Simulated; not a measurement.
# ScS, PBE: a self-consistent calculation at fixed positions

Program: an electronic-structure code (development build), plane waves with its own PAW datasets. The cell matches entry 1539525 of the Crystallography Open Database, at 1.017 times its volume per atom.

## Input

Lengths are in Å, energies in eV and positions fractional. Keys for the starting density, mixing and convergence are left out.

```yaml
crystal:
  lattice:
    - [0.0, 2.597522, 2.597522]
    - [2.597522, 0.0, 2.597522]
    - [2.597522, 2.597522, 0.0]
  atoms:
    - { symbol: Sc, position: [0.5, 0.5, 0.5] }
    - { symbol: S, position: [0.0, 0.0, 0.0] }
kpoints:
  mp_grid: { grid: [6, 6, 6], shift: [0.0, 0.0, 0.0] }
magnetization:
  spin_polarized: false
scf:
  occupations: { method: fermi_dirac, width: 0.1275 }
  lower_state_search: "off"
hamiltonian:
  pseudopotentials: { kind: paw }
  xc: pbe
basis:
  ecutwfc: 420
```

## Result

- Free energy: -3041.6832 eV per cell, -1520.8416 eV per atom (its zero depends on the PAW datasets)
- Energy extrapolated to zero smearing: -3041.6583 eV per cell
- Valence electrons: 17
- k-points at the start of the run: 16
- Spin: not polarised

Electrons near each atom are the smooth valence density's integral over a sphere (radii in Å: Sc 1.40, S 1.32). The spheres may overlap, only waves up to 11 Å⁻¹ are summed, and the values aren't ionic charges.

| Atom | Electrons |
|---|---|
| Sc 1 | 9.71 |
| S 2 | 5.56 |

Long-wave Fourier components of the smooth valence density, as its integral over the cell times exp(-iG·r), in electrons:

| h k l | d, Å | Re | Im |
|---|---|---|---|
| 0 0 1 | 2.999 | -3.68 | 0.00 |
| 0 1 0 | 2.999 | -3.68 | 0.00 |
| 1 0 0 | 2.999 | -3.68 | 0.00 |
| 1 1 1 | 2.999 | -3.68 | 0.00 |
| 0 1 1 | 2.598 | 7.53 | 0.00 |
| 1 0 1 | 2.598 | 7.53 | 0.00 |
| 1 1 0 | 2.598 | 7.53 | 0.00 |
| 0 1 -1 | 1.837 | 4.09 | 0.00 |
| 1 0 -1 | 1.837 | 4.09 | 0.00 |
| 1 1 2 | 1.837 | 4.09 | 0.00 |
| 1 2 1 | 1.837 | 4.09 | 0.00 |
| 1 -1 0 | 1.837 | 4.09 | 0.00 |
| 2 1 1 | 1.837 | 4.09 | 0.00 |
| 0 1 2 | 1.566 | -2.63 | 0.00 |

This state isn't known to be the ground state.
